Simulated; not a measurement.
# Rh3La, r2SCAN: a self-consistent calculation at fixed positions

Program: an electronic-structure code (development build), plane waves with its own PAW datasets. The cell is a known structure type with other elements put in, at an estimated volume. It was generated, and needn't be a real material.

## Input

Lengths are in Å, energies in eV and positions fractional. Keys for the starting density, mixing and convergence are left out.

```yaml
crystal:
  lattice:
    - [4.108644, 0.0, 0.0]
    - [0.0, 4.108644, 0.0]
    - [0.0, 0.0, 4.108644]
  atoms:
    - { symbol: Rh, position: [0.0, 0.5, 0.5] }
    - { symbol: Rh, position: [0.5, 0.0, 0.5] }
    - { symbol: Rh, position: [0.5, 0.5, 0.0] }
    - { symbol: La, position: [0.0, 0.0, 0.0] }
kpoints:
  mp_grid: { grid: [5, 5, 5], shift: [0.0, 0.0, 0.0] }
magnetization:
  spin_polarized: false
scf:
  occupations: { method: gaussian, width: 0.0218 }
  lower_state_search: "off"
hamiltonian:
  pseudopotentials: { kind: paw }
  xc: r2scan
basis:
  ecutwfc: 500
```

## Result

- Free energy: -25511.8604 eV per cell, -6377.9651 eV per atom (its zero depends on the PAW datasets)
- Energy extrapolated to zero smearing: -25511.8598 eV per cell
- Valence electrons: 62
- k-points at the start of the run: 10
- Spin: not polarised

Electrons near each atom are the smooth valence density's integral over a sphere (radii in Å: Rh 1.40, La 1.40). The spheres may overlap, only waves up to 11 Å⁻¹ are summed, and the values aren't ionic charges.

| Atom | Electrons |
|---|---|
| Rh 1 | 16.28 |
| Rh 2 | 16.28 |
| Rh 3 | 16.28 |
| La 4 | 8.55 |

Long-wave Fourier components of the smooth valence density, as the integral over the cell of the density times exp(-iG·r), in electrons:

| h k l | d, Å | Re | Im |
|---|---|---|---|
| 0 0 1 | 4.109 | -6.96 | 0.00 |
| 0 1 0 | 4.109 | -6.96 | 0.00 |
| 1 0 0 | 4.109 | -6.96 | 0.00 |
| 0 1 1 | 2.905 | -6.64 | 0.00 |
| 0 1 -1 | 2.905 | -6.64 | 0.00 |
| 1 0 1 | 2.905 | -6.64 | 0.00 |
| 1 0 -1 | 2.905 | -6.64 | 0.00 |
| 1 1 0 | 2.905 | -6.64 | 0.00 |
| 1 -1 0 | 2.905 | -6.64 | 0.00 |
| 1 1 1 | 2.372 | 27.8 | 0.00 |
| 1 1 -1 | 2.372 | 27.8 | 0.00 |
| 1 -1 1 | 2.372 | 27.8 | 0.00 |
| 1 -1 -1 | 2.372 | 27.8 | 0.00 |
| 0 0 2 | 2.054 | 22.4 | 0.00 |

This state isn't known to be the ground state.
